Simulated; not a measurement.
# Cu2N2, PBE with spin-orbit coupling: a self-consistent calculation at fixed positions

Program: an electronic-structure code (development build), plane waves with its own PAW datasets. The cell is a known structure type with other elements put in, at an estimated volume. It was generated, and needn't be a real material.

## Input

Lengths are in Å, energies in eV and positions fractional. Keys for the starting density, mixing and convergence are left out.

```yaml
crystal:
  lattice:
    - [2.37697177, 1.76542592, 0.0]
    - [2.37697177, -1.76542592, 0.0]
    - [0.78470887, 0.0, -5.13795089]
  atoms:
    - { symbol: Cu, position: [0.5, 0.0, 0.0], spin: 1, spin_axis: [0.15098, 0.0, -0.98854] }
    - { symbol: Cu, position: [0.0, 0.5, 0.5], spin: 1, spin_axis: [0.15098, 0.0, -0.98854] }
    - { symbol: "N", position: [0.4469, 0.5531, 0.75] }
    - { symbol: "N", position: [0.5531, 0.4469, 0.25] }
kpoints:
  mp_grid: { grid: [6, 6, 4], shift: [0.5, 0.5, 0.5] }
magnetization:
  noncollinear: true
  spin_orbit: true
scf:
  occupations: { method: fermi_dirac, width: 0.1057 }
hamiltonian:
  pseudopotentials: { kind: paw_fr }
  xc: pbe
basis:
  ecutwfc: 420
```

## Result

- Free energy: -14015.4568 eV per cell, -3503.8642 eV per atom (its zero depends on the PAW datasets)
- Energy extrapolated to zero smearing: -14015.4239 eV per cell
- Valence electrons: 48
- k-points at the start of the run: 42
- Spin: spinor wavefunctions, with every site's spin moment under 0.01 μB

Electrons near each atom are the smooth valence density's integral over a sphere (radii in Å: Cu 1.40, N 1.02). The spheres may overlap, only waves up to 11 Å⁻¹ are summed, and the values aren't ionic charges.

| Atom | Electrons |
|---|---|
| Cu 1 | 19.04 |
| Cu 2 | 19.04 |
| N 3 | 4.72 |
| N 4 | 4.72 |

Long-wave Fourier components of the smooth valence density, as its integral over the cell times exp(-iG·r), in electrons:

| h k l | d, Å | Re | Im |
|---|---|---|---|
| 0 1 0 | 2.823 | -5.97 | 0.00 |
| 1 0 0 | 2.823 | -5.97 | 0.00 |
| 1 0 1 | 2.575 | -24.9 | 0.00 |
| 0 1 1 | 2.575 | 24.9 | 0.00 |
| 0 0 2 | 2.569 | 20.9 | 0.00 |
| 0 1 -1 | 2.385 | 27.3 | 0.00 |
| 1 0 -1 | 2.385 | -27.3 | 0.00 |
| 1 1 0 | 2.350 | -20.2 | 0.00 |
| 0 1 2 | 1.992 | 3.79 | 0.00 |
| 1 0 2 | 1.992 | 3.79 | 0.00 |
| 1 1 2 | 1.881 | -25.2 | 0.00 |
| 0 1 -2 | 1.820 | 3.14 | 0.00 |
| 1 0 -2 | 1.820 | 3.14 | 0.00 |
| 1 -1 0 | 1.765 | -17.9 | 0.00 |

This state isn't known to be the ground state.
